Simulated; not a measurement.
# RhPt3, PBE: a self-consistent calculation at fixed positions

Program: an electronic-structure code (development build), plane waves with its own PAW datasets. The cell is a known structure type with other elements put in, at an estimated volume. It was generated, and needn't be a real material.

## Input

Lengths are in Å, energies in eV and positions fractional. Keys for the starting density, mixing and convergence are left out.

```yaml
crystal:
  lattice:
    - [3.852976, 0.0, 0.0]
    - [0.0, 3.852976, 0.0]
    - [0.0, 0.0, 3.852976]
  atoms:
    - { symbol: Rh, position: [0.0, 0.0, 0.0] }
    - { symbol: Pt, position: [0.0, 0.5, 0.5] }
    - { symbol: Pt, position: [0.5, 0.0, 0.5] }
    - { symbol: Pt, position: [0.5, 0.5, 0.0] }
kpoints:
  mp_grid: { grid: [5, 5, 5], shift: [0.0, 0.0, 0.0] }
magnetization:
  spin_polarized: false
scf:
  occupations: { method: fermi_dirac }
  lower_state_search: "off"
hamiltonian:
  pseudopotentials: { kind: paw }
  xc: pbe
basis:
  ecutwfc: 420
```

## Result

- Free energy: -43971.8291 eV per cell, -10992.9573 eV per atom (its zero depends on the PAW datasets)
- Energy extrapolated to zero smearing: -43971.7134 eV per cell
- Valence electrons: 71
- k-points at the start of the run: 10
- Spin: not polarised

Electrons near each atom are the smooth valence density's integral over a sphere (radii in Å: Rh 1.40, Pt 1.40). The spheres may overlap, only waves up to 11 Å⁻¹ are summed, and the values aren't ionic charges.

| Atom | Electrons |
|---|---|
| Rh 1 | 16.44 |
| Pt 2 | 17.20 |
| Pt 3 | 17.20 |
| Pt 4 | 17.20 |

Long-wave Fourier components of the smooth valence density, as its integral over the cell times exp(-iG·r), in electrons:

| h k l | d, Å | Re | Im |
|---|---|---|---|
| 0 0 1 | 3.853 | -0.39 | 0.00 |
| 0 1 0 | 3.853 | -0.39 | 0.00 |
| 1 0 0 | 3.853 | -0.39 | 0.00 |
| 0 1 1 | 2.724 | -0.04 | 0.00 |
| 0 1 -1 | 2.724 | -0.04 | 0.00 |
| 1 0 1 | 2.724 | -0.04 | 0.00 |
| 1 0 -1 | 2.724 | -0.04 | 0.00 |
| 1 1 0 | 2.724 | -0.04 | 0.00 |
| 1 -1 0 | 2.724 | -0.04 | 0.00 |
| 1 1 1 | 2.224 | 30.4 | 0.00 |
| 1 1 -1 | 2.224 | 30.4 | 0.00 |
| 1 -1 1 | 2.224 | 30.4 | 0.00 |
| 1 -1 -1 | 2.224 | 30.4 | 0.00 |
| 0 0 2 | 1.927 | 24.1 | 0.00 |

This state isn't known to be the ground state.
